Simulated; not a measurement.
# Ir2Cr6, r2SCAN: a self-consistent calculation at fixed positions

Program: an electronic-structure code (development build), plane waves with its own PAW datasets. The cell matches entry 1524369 of the Crystallography Open Database, at 0.972 times its volume per atom.

## Input

Lengths are in Å, energies in eV and positions fractional. Keys for the starting density, mixing and convergence are left out.

```yaml
crystal:
  lattice:
    - [4.641471, 0.0, 0.0]
    - [0.0, 4.641471, 0.0]
    - [0.0, 0.0, 4.641471]
  atoms:
    - { symbol: Ir, position: [0.0, 0.0, 0.0] }
    - { symbol: Ir, position: [0.5, 0.5, 0.5] }
    - { symbol: Cr, position: [0.25, 0.0, 0.5] }
    - { symbol: Cr, position: [0.5, 0.75, 0.0] }
    - { symbol: Cr, position: [0.75, 0.0, 0.5] }
    - { symbol: Cr, position: [0.5, 0.25, 0.0] }
    - { symbol: Cr, position: [0.0, 0.5, 0.75] }
    - { symbol: Cr, position: [0.0, 0.5, 0.25] }
kpoints:
  mp_grid: { grid: [4, 4, 4], shift: [0.5, 0.5, 0.5] }
magnetization:
  spin_polarized: false
scf:
  occupations: { method: methfessel_paxton, width: 0.1397 }
  lower_state_search: "off"
hamiltonian:
  pseudopotentials: { kind: paw }
  xc: r2scan
basis:
  ecutwfc: 500
```

## Result

- Free energy: -44192.7464 eV per cell, -5524.0933 eV per atom (its zero depends on the PAW datasets)
- Energy extrapolated to zero smearing: -44192.7467 eV per cell
- Valence electrons: 118
- k-points at the start of the run: 4
- Spin: not polarised

Electrons near each atom are the smooth valence density's integral over a sphere (radii in Å: Ir 1.40, Cr 1.40). The spheres may overlap, only waves up to 11 Å⁻¹ are summed, and the values aren't ionic charges.

| Atom | Electrons |
|---|---|
| Ir 1 | 16.39 |
| Ir 2 | 16.39 |
| Cr 3 | 13.90 |
| Cr 4 | 13.90 |
| Cr 5 | 13.90 |
| Cr 6 | 13.90 |
| Cr 7 | 13.90 |
| Cr 8 | 13.90 |

Long-wave Fourier components of the smooth valence density, as its integral over the cell times exp(-iG·r), in electrons:

| h k l | d, Å | Re | Im |
|---|---|---|---|
| 0 1 1 | 3.282 | 1.69 | 0.00 |
| 0 1 -1 | 3.282 | 1.69 | 0.00 |
| 1 0 1 | 3.282 | 1.69 | 0.00 |
| 1 0 -1 | 3.282 | 1.69 | 0.00 |
| 1 1 0 | 3.282 | 1.69 | 0.00 |
| 1 -1 0 | 3.282 | 1.69 | 0.00 |
| 0 0 2 | 2.321 | 29.9 | 0.00 |
| 0 2 0 | 2.321 | 29.9 | 0.00 |
| 2 0 0 | 2.321 | 29.9 | 0.00 |
| 0 1 2 | 2.076 | 27.2 | 0.00 |
| 0 1 -2 | 2.076 | 27.2 | 0.00 |
| 0 2 1 | 2.076 | -27.2 | 0.00 |
| 0 2 -1 | 2.076 | -27.2 | 0.00 |
| 1 0 2 | 2.076 | -27.2 | 0.00 |

This state isn't known to be the ground state.
